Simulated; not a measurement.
# SiSc, a composed functional: a self-consistent calculation at fixed positions

Program: an electronic-structure code (development build), plane waves with its own PAW datasets. The cell is a known structure type with other elements put in, then strained and with its atoms displaced. It was generated, and needn't be a real material.

## Input

Lengths are in Å, energies in eV and positions fractional. Keys for the starting density, mixing and convergence are left out.

```yaml
crystal:
  lattice:
    - [0.065491, 2.707609, 2.775415]
    - [2.646342, 0.052735, 2.78817]
    - [2.589618, 2.66364, 0.109459]
  atoms:
    - { symbol: Si, position: [0.481911, 0.524852, 0.645733] }
    - { symbol: Sc, position: [0.934405, 0.98686, 0.0094] }
kpoints:
  mp_grid: { grid: [6, 6, 6], shift: [0.5, 0.5, 0.5] }
magnetization:
  spin_polarized: false
scf:
  occupations: { method: fermi_dirac }
  lower_state_search: "off"
hamiltonian:
  pseudopotentials: { kind: paw }
  xc: { exchange: rpbe, correlation: lda }
basis:
  ecutwfc: 420
```

## Result

- Free energy: -2813.6169 eV per cell, -1406.8084 eV per atom (its zero depends on the PAW datasets)
- Energy extrapolated to zero smearing: -2813.5828 eV per cell
- Valence electrons: 15
- k-points at the start of the run: 108
- Spin: not polarised

Electrons near each atom are the smooth valence density's integral over a sphere (radii in Å: Si 1.40, Sc 1.40). The spheres may overlap, only waves up to 11 Å⁻¹ are summed, and the values aren't ionic charges.

| Atom | Electrons |
|---|---|
| Si 1 | 3.75 |
| Sc 2 | 10.06 |

Long-wave Fourier components of the smooth valence density, as its integral over the cell times exp(-iG·r), in electrons:

| h k l | d, Å | Re | Im |
|---|---|---|---|
| 1 1 1 | 3.152 | 5.31 | 4.01 |
| 0 1 0 | 3.073 | 5.29 | 0.74 |
| 1 0 0 | 3.050 | 4.74 | 2.46 |
| 0 0 1 | 2.986 | 5.68 | 0.59 |
| 1 1 0 | 2.724 | 6.03 | 2.75 |
| 1 0 1 | 2.658 | 5.83 | 1.37 |
| 0 1 1 | 2.583 | 5.77 | -0.51 |
| 2 1 1 | 1.937 | 2.61 | 2.98 |
| 1 2 1 | 1.919 | 3.37 | 1.96 |
| 0 1 -1 | 1.869 | 3.63 | 0.48 |
| 1 1 2 | 1.854 | 3.47 | 1.38 |
| 1 -1 0 | 1.851 | 3.27 | 1.15 |
| 1 0 -1 | 1.833 | 3.16 | 1.58 |
| 2 2 1 | 1.669 | 2.01 | 2.44 |

This state isn't known to be the ground state.
